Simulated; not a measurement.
# Mn2S2, PBE: a self-consistent calculation at fixed positions

Program: an electronic-structure code (development build), plane waves with its own PAW datasets. The cell is a known structure type with other elements put in, at an estimated volume. It was generated, and needn't be a real material.

## Input

Lengths are in Å, energies in eV and positions fractional. Keys for the starting density, mixing and convergence are left out.

```yaml
crystal:
  lattice:
    - [0.0, 5.290366, 5.290366]
    - [2.645183, 0.0, 2.645183]
    - [2.645183, 2.645183, 0.0]
  atoms:
    - { symbol: Mn, position: [0.0, 0.0, 0.0], spin: 3.59, spin_axis: [0.09009, 0.72987, 0.67763] }
    - { symbol: S, position: [0.125, 0.25, 0.25] }
    - { symbol: Mn, position: [0.5, 0.0, 0.0], spin: 3.59, spin_axis: [0.31332, 0.75172, -0.5803] }
    - { symbol: S, position: [0.625, 0.25, 0.25] }
kpoints:
  mp_grid: { grid: [3, 6, 6], shift: [0.5, 0.0, 0.0] }
magnetization:
  noncollinear: true
  spin_orbit: false
scf:
  occupations: { method: fermi_dirac }
hamiltonian:
  pseudopotentials: { kind: paw }
  xc: pbe
basis:
  ecutwfc: 420
```

## Result

The moments were held by a constraint that the input above leaves out: spin_locking {"lock_directions": true}.

- Free energy: -9603.5902 eV per cell, -2400.8976 eV per atom (its zero depends on the PAW datasets)
- Energy extrapolated to zero smearing: -9603.5443 eV per cell
- Valence electrons: 42
- k-points at the start of the run: 108 (the crystal's symmetry wasn't imposed)
- Spin: spinor wavefunctions
- Total spin moment of the cell: about (1.7, 6.3, 0.4) μB

Electrons near each atom are the smooth valence density's integral over a sphere (radii in Å: Mn 1.40, S 1.32). The spheres may overlap, only waves up to 11 Å⁻¹ are summed, and the values aren't ionic charges. The spin moments are the program's own, under a smooth weight round each atom that overlaps its neighbours', so an atom can show some of a neighbour's spin and they needn't add up to the total.

| Atom | Electrons | Spin moment (x, y, z), μB |
|---|---|---|
| Mn 1 | 14.53 | 0.33, 2.61, 2.40 |
| S 2 | 5.64 | 0.04, 0.20, 0.11 |
| Mn 3 | 14.53 | 1.12, 2.69, -2.05 |
| S 4 | 5.64 | 0.07, 0.21, -0.08 |

Long-wave Fourier components of the smooth valence density, as its integral over the cell times exp(-iG·r), in electrons:

| h k l | d, Å | Re | Im |
|---|---|---|---|
| 0 0 1 | 3.054 | 20.9 | -5.48 |
| 0 1 0 | 3.054 | 20.9 | -5.48 |
| 2 0 0 | 3.054 | 20.9 | -5.45 |
| 2 1 1 | 3.054 | 20.9 | 5.48 |
| 0 1 1 | 2.645 | 15.0 | 0.00 |
| 2 0 1 | 2.645 | 15.0 | 0.00 |
| 2 1 0 | 2.645 | 15.0 | 0.00 |
| 0 1 -1 | 1.870 | 15.2 | 0.00 |
| 2 0 -1 | 1.870 | 15.2 | 0.01 |
| 2 1 2 | 1.870 | 15.2 | 0.00 |
| 2 2 1 | 1.870 | 15.2 | 0.00 |
| 2 -1 0 | 1.870 | 15.2 | 0.01 |
| 4 1 1 | 1.870 | 15.2 | 0.01 |
| 0 1 2 | 1.595 | 11.5 | 0.13 |
